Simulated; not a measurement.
# OOs, PBE: a self-consistent calculation at fixed positions

Program: an electronic-structure code (development build), plane waves with its own PAW datasets. The system is an isolated atom, molecule or cluster in a periodic box.

## Input

Lengths are in Å, energies in eV and positions fractional. Keys for the starting density, mixing and convergence are left out.

```yaml
crystal:
  lattice:
    - [13.431329, 0.0, 0.0]
    - [0.0, 12.275742, 0.0]
    - [0.0, 0.0, 11.524806]
  atoms:
    - { symbol: O, position: [0.110218, 0.636538, 0.575404] }
    - { symbol: Os, position: [0.227322, 0.712546, 0.560068] }
kpoints:
  mp_grid: { grid: [1, 1, 1], shift: [0.0, 0.0, 0.0] }
magnetization:
  spin_polarized: false
scf:
  occupations: { method: fermi_dirac, width: 0.0398 }
  lower_state_search: "off"
hamiltonian:
  pseudopotentials: { kind: paw }
  xc: pbe
basis:
  ecutwfc: 420
```

## Result

- Free energy: -11942.9181 eV per cell, -5971.4590 eV per atom (its zero depends on the PAW datasets)
- Energy extrapolated to zero smearing: -11942.8539 eV per cell
- Valence electrons: 22
- k-points at the start of the run: 1
- Spin: not polarised

Electrons near each atom are the smooth valence density's integral over a sphere (radii in Å: O 0.95, Os 1.40). The spheres may overlap, only waves up to 11 Å⁻¹ are summed, and the values aren't ionic charges.

| Atom | Electrons |
|---|---|
| O 1 | 5.42 |
| Os 2 | 14.49 |

Long-wave Fourier components of the smooth valence density, as its integral over the cell times exp(-iG·r), in electrons:

| h k l | d, Å | Re | Im |
|---|---|---|---|
| 1 0 0 | 13.431 | 6.93 | -19.0 |
| 0 1 0 | 12.276 | -7.54 | 19.3 |
| 0 0 1 | 11.525 | -19.4 | 8.31 |
| 1 1 0 | 9.061 | 13.6 | 11.5 |
| 1 -1 0 | 9.061 | -20.4 | 0.35 |
| 1 0 1 | 8.746 | 1.01 | 19.7 |
| 1 0 -1 | 8.746 | -13.1 | 13.9 |
| 0 1 1 | 8.402 | -0.61 | -20.0 |
| 0 1 -1 | 8.402 | 13.8 | -14.0 |
| 1 1 1 | 7.123 | -16.7 | -5.32 |
| 1 1 -1 | 7.123 | -7.51 | -14.9 |
| 1 -1 1 | 7.123 | 18.0 | -8.07 |
| 1 -1 -1 | 7.123 | 18.0 | 7.41 |
| 2 0 0 | 6.716 | -12.4 | -9.71 |

This state isn't known to be the ground state.
